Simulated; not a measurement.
# CH3F, PBE: a self-consistent calculation at fixed positions

Program: an electronic-structure code (development build), plane waves with its own PAW datasets. The system is an isolated atom, molecule or cluster in a periodic box.

## Input

Lengths are in Å, energies in eV and positions fractional. Keys for the starting density, mixing and convergence are left out.

```yaml
crystal:
  lattice:
    - [9.894522, 0.0, 0.0]
    - [0.0, 9.753617, 0.0]
    - [0.0, 0.0, 9.373959]
  atoms:
    - { symbol: C, position: [0.477919145, 0.503426858, 0.497892859] }
    - { symbol: H, position: [0.406432546, 0.51657042, 0.552116034] }
    - { symbol: H, position: [0.516902865, 0.587695966, 0.443042338] }
    - { symbol: F, position: [0.593567454, 0.475471161, 0.570997091] }
    - { symbol: H, position: [0.466302144, 0.412304034, 0.429002909] }
kpoints:
  mp_grid: { grid: [1, 1, 1], shift: [0.0, 0.0, 0.0] }
magnetization:
  spin_polarized: false
scf:
  occupations: { method: gaussian, width: 0.0261 }
  lower_state_search: "off"
hamiltonian:
  pseudopotentials: { kind: paw }
  xc: pbe
basis:
  ecutwfc: 420
```

## Result

- Free energy: -1105.4369 eV per cell, -221.0874 eV per atom (its zero depends on the PAW datasets)
- Energy extrapolated to zero smearing: -1105.4369 eV per cell
- Valence electrons: 14
- k-points at the start of the run: 1
- Spin: not polarised

Electrons near each atom are the smooth valence density's integral over a sphere (radii in Å: C 1.06, H 0.66, F 0.96). The spheres may overlap, only waves up to 11 Å⁻¹ are summed, and the values aren't ionic charges.

| Atom | Electrons |
|---|---|
| C 1 | 5.18 |
| H 2 | 1.20 |
| H 3 | 0.95 |
| F 4 | 6.85 |
| H 5 | 0.87 |

Long-wave Fourier components of the smooth valence density, as its integral over the cell times exp(-iG·r), in electrons:

| h k l | d, Å | Re | Im |
|---|---|---|---|
| 1 0 0 | 9.895 | -12.1 | 2.78 |
| 0 1 0 | 9.754 | -13.1 | -0.91 |
| 0 0 1 | 9.374 | -12.6 | 2.54 |
| 1 1 0 | 6.946 | 11.8 | -1.98 |
| 1 -1 0 | 6.946 | 10.8 | -3.39 |
| 1 0 1 | 6.805 | 9.32 | -4.30 |
| 1 0 -1 | 6.805 | 12.4 | -0.43 |
| 0 1 1 | 6.759 | 12.2 | -1.76 |
| 0 1 -1 | 6.759 | 11.4 | 3.29 |
| 1 1 1 | 5.581 | -9.48 | 3.96 |
| 1 1 -1 | 5.581 | -11.8 | -0.56 |
| 1 -1 1 | 5.581 | -7.94 | 4.52 |
| 1 -1 -1 | 5.581 | -11.6 | 1.25 |
| 2 0 0 | 4.947 | 7.43 | -4.12 |

This state isn't known to be the ground state.
